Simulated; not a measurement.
# F6CdTi, r2SCAN +U: a self-consistent calculation at fixed positions

Program: an electronic-structure code (development build), plane waves with its own PAW datasets. The cell is strained, with displaced atoms. It was generated, and needn't be a real material.

## Input

Lengths are in Å, energies in eV and positions fractional. Keys for the starting density, mixing and convergence are left out.

```yaml
crystal:
  lattice:
    - [5.373274, -0.145395, 0.084661]
    - [-2.812553, 4.669649, 0.061867]
    - [-2.653899, 1.71119, 4.80207]
  atoms:
    - { symbol: F, position: [0.381817, 0.954351, 0.20021] }
    - { symbol: F, position: [0.028321, 0.205598, 0.215343] }
    - { symbol: F, position: [0.78181, 0.616443, 0.214869] }
    - { symbol: F, position: [0.623248, 0.043562, 0.788035] }
    - { symbol: F, position: [0.960675, 0.776937, 0.790336] }
    - { symbol: F, position: [0.209449, 0.372597, 0.789271] }
    - { symbol: Cd, position: [0.998188, 0.993179, 0.995666] }
    - { symbol: Ti, position: [0.495381, 0.51105, 0.487527] }
kpoints:
  mp_grid: { grid: [4, 4, 4], shift: [0.0, 0.0, 0.0] }
magnetization:
  spin_polarized: true
scf:
  occupations: { method: gaussian, width: 0.0515 }
hamiltonian:
  pseudopotentials: { kind: paw }
  xc: r2scan
  hubbard:
    projectors: all-electron-ortho-atomic
    sites: [{ species: Ti, l: d, u_eff: 3.83 }]
basis:
  ecutwfc: 500
```

## Result

- Free energy: -15626.1469 eV per cell, -1953.2684 eV per atom (its zero depends on the PAW datasets)
- Energy extrapolated to zero smearing: -15626.1467 eV per cell
- Valence electrons: 74
- k-points at the start of the run: 36
- Spin: collinear
- Total spin moment of the cell: about 0.0 μB

Electrons near each atom are the smooth valence density's integral over a sphere (radii in Å: F 0.96, Cd 1.40, Ti 1.40). The spheres may overlap, only waves up to 11 Å⁻¹ are summed, and the values aren't ionic charges. The spin moments are the program's own, from other spheres that don't overlap.

| Atom | Electrons | Spin moment, μB |
|---|---|---|
| F 1 | 6.73 | -0.13 |
| F 2 | 6.70 | -0.10 |
| F 3 | 6.77 | -0.17 |
| F 4 | 6.73 | -0.15 |
| F 5 | 6.73 | -0.10 |
| F 6 | 6.79 | -0.18 |
| Cd 7 | 20.34 | -0.40 |
| Ti 8 | 9.87 | 1.03 |

Eigenvalues of the Hubbard occupation matrices (spin up; spin down):

- Ti 8 3d: 0.04 0.06 0.10 0.33 0.98; 0.02 0.03 0.03 0.10 0.10

Long-wave Fourier components of the smooth valence density, as the integral over the cell of the density times exp(-iG·r), in electrons:

| h k l | d, Å | Re | Im |
|---|---|---|---|
| 0 0 1 | 4.804 | 17.1 | -0.23 |
| 1 -1 -1 | 4.502 | 12.1 | -1.16 |
| 1 0 0 | 4.380 | 13.4 | 0.60 |
| 0 1 0 | 4.315 | 13.3 | 1.20 |
| 1 -1 0 | 3.975 | 24.1 | 0.43 |
| 0 1 1 | 3.954 | 25.1 | 1.15 |
| 1 0 -1 | 3.747 | 23.0 | -1.09 |
| 1 0 1 | 2.890 | 21.6 | 1.22 |
| 1 -1 -2 | 2.862 | 21.0 | -2.68 |
| 0 1 -1 | 2.772 | 20.8 | -0.43 |
| 1 -2 -1 | 2.723 | 5.02 | -0.02 |
| 2 -1 -1 | 2.683 | 3.05 | 0.14 |
| 1 1 0 | 2.596 | 4.98 | -0.09 |
| 0 1 2 | 2.493 | 1.89 | 0.00 |

This state isn't known to be the ground state.
